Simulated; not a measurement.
# V2Cl2O2, r2SCAN: a self-consistent calculation at fixed positions

Program: an electronic-structure code (development build), plane waves with its own PAW datasets. The cell is strained, with displaced atoms. It was generated, and needn't be a real material.

## Input

Lengths are in Å, energies in eV and positions fractional. Keys for the starting density, mixing and convergence are left out.

```yaml
crystal:
  lattice:
    - [3.74086, 0.010916, -0.025321]
    - [0.00953, 3.262715, -0.01058]
    - [-0.052987, -0.025361, 7.836318]
  atoms:
    - { symbol: V, position: [0.015173, 0.502502, 0.134585] }
    - { symbol: V, position: [0.483257, 0.011027, 0.902905] }
    - { symbol: Cl, position: [0.01756, 0.007256, 0.348803] }
    - { symbol: Cl, position: [0.44678, 0.479157, 0.676527] }
    - { symbol: O, position: [0.016504, 0.982059, 0.956403] }
    - { symbol: O, position: [0.526961, 0.493908, 0.042425] }
kpoints:
  mp_grid: { grid: [5, 6, 3], shift: [0.0, 0.5, 0.5] }
magnetization:
  spin_polarized: true
scf:
  occupations: { method: fermi_dirac }
hamiltonian:
  pseudopotentials: { kind: paw }
  xc: r2scan
basis:
  ecutwfc: 500
```

## Result

- Free energy: -9146.0257 eV per cell, -1524.3376 eV per atom (its zero depends on the PAW datasets)
- Energy extrapolated to zero smearing: -9145.9964 eV per cell
- Valence electrons: 52
- k-points at the start of the run: 45
- Spin: collinear
- Total spin moment of the cell: about 4.0 μB

Electrons near each atom are the smooth valence density's integral over a sphere (radii in Å: V 1.40, Cl 1.28, O 0.95). The spheres may overlap, only waves up to 11 Å⁻¹ are summed, and the values aren't ionic charges. The spin moments are the program's own, from other spheres that don't overlap.

| Atom | Electrons | Spin moment, μB |
|---|---|---|
| V 1 | 12.47 | 1.67 |
| V 2 | 12.99 | 1.29 |
| Cl 3 | 6.30 | 0.00 |
| Cl 4 | 6.28 | 0.01 |
| O 5 | 5.82 | -0.01 |
| O 6 | 5.85 | -0.01 |

Long-wave Fourier components of the smooth valence density, as its integral over the cell times exp(-iG·r), in electrons:

| h k l | d, Å | Re | Im |
|---|---|---|---|
| 0 0 1 | 7.836 | 22.2 | -1.50 |
| 0 0 2 | 3.918 | 6.52 | 0.18 |
| 1 0 0 | 3.741 | 0.33 | -3.53 |
| 1 0 -1 | 3.393 | -3.06 | 15.8 |
| 1 0 1 | 3.358 | -0.84 | -16.1 |
| 0 1 0 | 3.263 | -0.06 | -0.82 |
| 0 1 -1 | 3.019 | 0.18 | -6.97 |
| 0 1 1 | 3.005 | 1.26 | 7.43 |
| 1 0 -2 | 2.724 | -3.06 | 6.34 |
| 1 0 2 | 2.687 | -2.66 | -4.77 |
| 0 0 3 | 2.612 | 3.04 | 1.68 |
| 0 1 -2 | 2.515 | 3.85 | -22.1 |
| 0 1 2 | 2.499 | 4.07 | 22.6 |
| 1 1 0 | 2.466 | -1.75 | 0.77 |

This state isn't known to be the ground state.
